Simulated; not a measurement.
# HoF2Rb, HSE06: a self-consistent calculation at fixed positions

Program: an electronic-structure code (development build), plane waves with its own PAW datasets. The cell is a known structure type with other elements put in, at an estimated volume. It was generated, and needn't be a real material.

## Input

Lengths are in Å, energies in eV and positions fractional. Keys for the starting density, mixing and convergence are left out.

```yaml
crystal:
  lattice:
    - [3.530321, 0.0, 0.0]
    - [-1.76516, 3.05735, 0.0]
    - [0.0, -2.03823, 6.598098]
  atoms:
    - { symbol: Ho, position: [0.5, 0.0, 0.5], spin: 4.0 }
    - { symbol: F, position: [0.223, 0.446, 0.669] }
    - { symbol: F, position: [0.777, 0.554, 0.331] }
    - { symbol: Rb, position: [0.0, 0.0, 0.0] }
kpoints:
  mp_grid: { grid: [4, 4, 2], shift: [0, 0, 0] }
magnetization:
  spin_polarized: true
scf:
  occupations: { method: fermi_dirac }
hamiltonian:
  pseudopotentials: { kind: paw }
  xc: hse06
basis:
  ecutwfc: 420
```

## Result

The hybrid ran on the mesh above. Its free energy and density were then corrected to a 6×6×3 mesh, by adding the change that a PBE run showed between the two meshes.

- Free energy: -16208.7368 eV per cell, -4052.1842 eV per atom (its zero depends on the PAW datasets)
- Valence electrons: 44
- k-points at the start of the run: 14
- Spin: collinear
- Total spin moment of the cell: about 3.2 μB

Electrons near each atom are the smooth valence density's integral over a sphere (radii in Å: Ho 1.40, F 0.96, Rb 1.40). The spheres may overlap, only waves up to 11 Å⁻¹ are summed, and the values aren't ionic charges. The spin moments are the program's own, from other spheres that don't overlap.

| Atom | Electrons | Spin moment, μB |
|---|---|---|
| Ho 1 | 19.21 | 3.00 |
| F 2 | 6.78 | 0.00 |
| F 3 | 6.78 | 0.00 |
| Rb 4 | 7.54 | 0.02 |

Long-wave Fourier components of the smooth valence density, as its integral over the cell times exp(-iG·r), in electrons:

| h k l | d, Å | Re | Im |
|---|---|---|---|
| 0 0 1 | 6.598 | -17.8 | 0.00 |
| 0 0 2 | 3.299 | 13.2 | 0.00 |
| 1 0 0 | 3.022 | -7.89 | 0.00 |
| 0 1 -1 | 3.022 | -7.89 | 0.00 |
| 1 -1 0 | 3.022 | -7.89 | 0.00 |
| 1 0 -1 | 2.921 | 7.27 | 0.00 |
| 0 1 0 | 2.921 | 7.27 | 0.00 |
| 1 -1 1 | 2.921 | 7.27 | 0.00 |
| 1 0 1 | 2.601 | 23.7 | 0.00 |
| 1 -1 -1 | 2.601 | 23.7 | 0.00 |
| 0 1 -2 | 2.601 | 23.7 | 0.00 |
| 0 1 1 | 2.420 | -1.47 | 0.00 |
| 1 0 -2 | 2.420 | -1.46 | 0.00 |
| 1 -1 2 | 2.420 | -1.46 | 0.00 |

This state isn't known to be the ground state. A hybrid can settle in a wrong state on a partly filled d or f shell, so these values are doubtful.
